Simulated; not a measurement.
# Os4PbBa2, r2SCAN: a self-consistent calculation at fixed positions

Program: an electronic-structure code (development build), plane waves with its own PAW datasets. The cell is a known structure type with other elements put in, at an estimated volume. It was generated, and needn't be a real material.

## Input

Lengths are in Å, energies in eV and positions fractional. Keys for the starting density, mixing and convergence are left out.

```yaml
crystal:
  lattice:
    - [0.0, 4.55, 0.0]
    - [4.55, 0.0, 0.0]
    - [2.275, 2.275, -7.0045]
  atoms:
    - { symbol: Os, position: [0.5, 0.0, 0.0] }
    - { symbol: Os, position: [0.0, 0.5, 0.0] }
    - { symbol: Pb, position: [0.0, 0.0, 0.0] }
    - { symbol: Ba, position: [0.3554, 0.3554, 0.2892] }
    - { symbol: Ba, position: [0.6446, 0.6446, 0.7108] }
    - { symbol: Os, position: [0.1619, 0.1619, 0.6762] }
    - { symbol: Os, position: [0.8381, 0.8381, 0.3238] }
kpoints:
  mp_grid: { grid: [4, 4, 3], shift: [0.0, 0.0, 0.0] }
magnetization:
  spin_polarized: false
scf:
  occupations: { method: methfessel_paxton, width: 0.0355 }
  lower_state_search: "off"
hamiltonian:
  pseudopotentials: { kind: paw }
  xc: r2scan
basis:
  ecutwfc: 500
```

## Result

- Free energy: -69418.1828 eV per cell, -9916.8833 eV per atom (its zero depends on the PAW datasets)
- Energy extrapolated to zero smearing: -69418.1826 eV per cell
- Valence electrons: 98
- k-points at the start of the run: 17
- Spin: not polarised

Electrons near each atom are the smooth valence density's integral over a sphere (radii in Å: Os 1.40, Pb 1.40, Ba 1.40). The spheres may overlap, only waves up to 11 Å⁻¹ are summed, and the values aren't ionic charges.

| Atom | Electrons |
|---|---|
| Os 1 | 15.37 |
| Os 2 | 15.37 |
| Pb 3 | 14.11 |
| Ba 4 | 7.64 |
| Ba 5 | 7.64 |
| Os 6 | 15.03 |
| Os 7 | 15.03 |

Long-wave Fourier components of the smooth valence density, as its integral over the cell times exp(-iG·r), in electrons:

| h k l | d, Å | Re | Im |
|---|---|---|---|
| 0 0 1 | 7.005 | 24.2 | 0.00 |
| 0 1 0 | 4.327 | 15.6 | 0.00 |
| 1 0 0 | 4.327 | 15.6 | 0.00 |
| 0 1 1 | 4.327 | 15.6 | 0.00 |
| 1 0 1 | 4.327 | 15.6 | 0.00 |
| 0 0 2 | 3.502 | 9.01 | 0.00 |
| 0 1 -1 | 3.259 | -4.47 | 0.00 |
| 1 0 -1 | 3.259 | -4.47 | 0.00 |
| 0 1 2 | 3.259 | -4.47 | 0.00 |
| 1 0 2 | 3.259 | -4.47 | 0.00 |
| 1 1 1 | 3.217 | 15.7 | 0.00 |
| 1 -1 0 | 3.217 | 15.7 | 0.00 |
| 1 1 0 | 2.924 | -20.0 | 0.00 |
| 1 1 2 | 2.924 | -20.0 | 0.00 |

This state isn't known to be the ground state.
